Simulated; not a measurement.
# Mg4Ce4, a composed functional: a self-consistent calculation at fixed positions

Program: an electronic-structure code (development build), plane waves with its own PAW datasets. The cell is strained, with displaced atoms. It was generated, and needn't be a real material.

## Input

Lengths are in Å, energies in eV and positions fractional. Keys for the starting density, mixing and convergence are left out.

```yaml
crystal:
  lattice:
    - [4.057725, 3.97401, -3.867472]
    - [-3.999854, 4.016387, 3.967721]
    - [3.901554, 0.07906, 3.790361]
  atoms:
    - { symbol: Mg, position: [0.025588, 0.034064, 0.949193] }
    - { symbol: Mg, position: [0.461317, 0.452342, 0.042027] }
    - { symbol: Mg, position: [0.787694, 0.296801, 0.494665] }
    - { symbol: Mg, position: [0.240802, 0.738849, 0.495679] }
    - { symbol: Ce, position: [0.255079, 0.259537, 0.529767] }
    - { symbol: Ce, position: [0.754984, 0.757881, 0.490342] }
    - { symbol: Ce, position: [0.503314, 0.013889, 0.06462] }
    - { symbol: Ce, position: [0.989474, 0.512264, 0.038369] }
kpoints:
  mp_grid: { grid: [3, 3, 4], shift: [0.5, 0.0, 0.0] }
magnetization:
  spin_polarized: false
scf:
  occupations: { method: fermi_dirac, width: 0.0807 }
  lower_state_search: "off"
hamiltonian:
  pseudopotentials: { kind: paw }
  xc: { exchange: { rpbe: 0.2, pbe: 0.8 }, correlation: pbe }
basis:
  ecutwfc: 420
```

## Result

- Free energy: -34005.9592 eV per cell, -4250.7449 eV per atom (its zero depends on the PAW datasets)
- Energy extrapolated to zero smearing: -34005.5765 eV per cell
- Valence electrons: 88
- k-points at the start of the run: 19
- Spin: not polarised

Electrons near each atom are the smooth valence density's integral over a sphere (radii in Å: Mg 1.40, Ce 1.40). The spheres may overlap, only waves up to 11 Å⁻¹ are summed, and the values aren't ionic charges.

| Atom | Electrons |
|---|---|
| Mg 1 | 8.94 |
| Mg 2 | 8.95 |
| Mg 3 | 8.96 |
| Mg 4 | 8.94 |
| Ce 5 | 9.35 |
| Ce 6 | 9.28 |
| Ce 7 | 9.30 |
| Ce 8 | 9.32 |

Long-wave Fourier components of the smooth valence density, as its integral over the cell times exp(-iG·r), in electrons:

| h k l | d, Å | Re | Im |
|---|---|---|---|
| 0 1 0 | 6.535 | -3.20 | -4.39 |
| 1 0 0 | 6.485 | 2.81 | -3.08 |
| 1 -1 0 | 5.617 | 0.09 | -1.89 |
| 0 0 1 | 5.436 | -1.55 | -4.52 |
| 1 0 1 | 4.250 | -0.14 | 3.15 |
| 0 1 1 | 4.193 | 4.17 | -1.00 |
| 0 1 -1 | 4.165 | 1.15 | -7.89 |
| 1 0 -1 | 4.087 | -3.84 | -7.90 |
| 1 1 0 | 3.994 | 2.44 | 0.10 |
| 1 -1 1 | 3.963 | 4.91 | 4.69 |
| 1 -1 -1 | 3.852 | 6.82 | -7.07 |
| 1 -2 0 | 3.401 | 3.23 | 5.36 |
| 2 -1 0 | 3.380 | -1.42 | -2.95 |
| 0 2 0 | 3.268 | -0.72 | 3.59 |

This state isn't known to be the ground state.
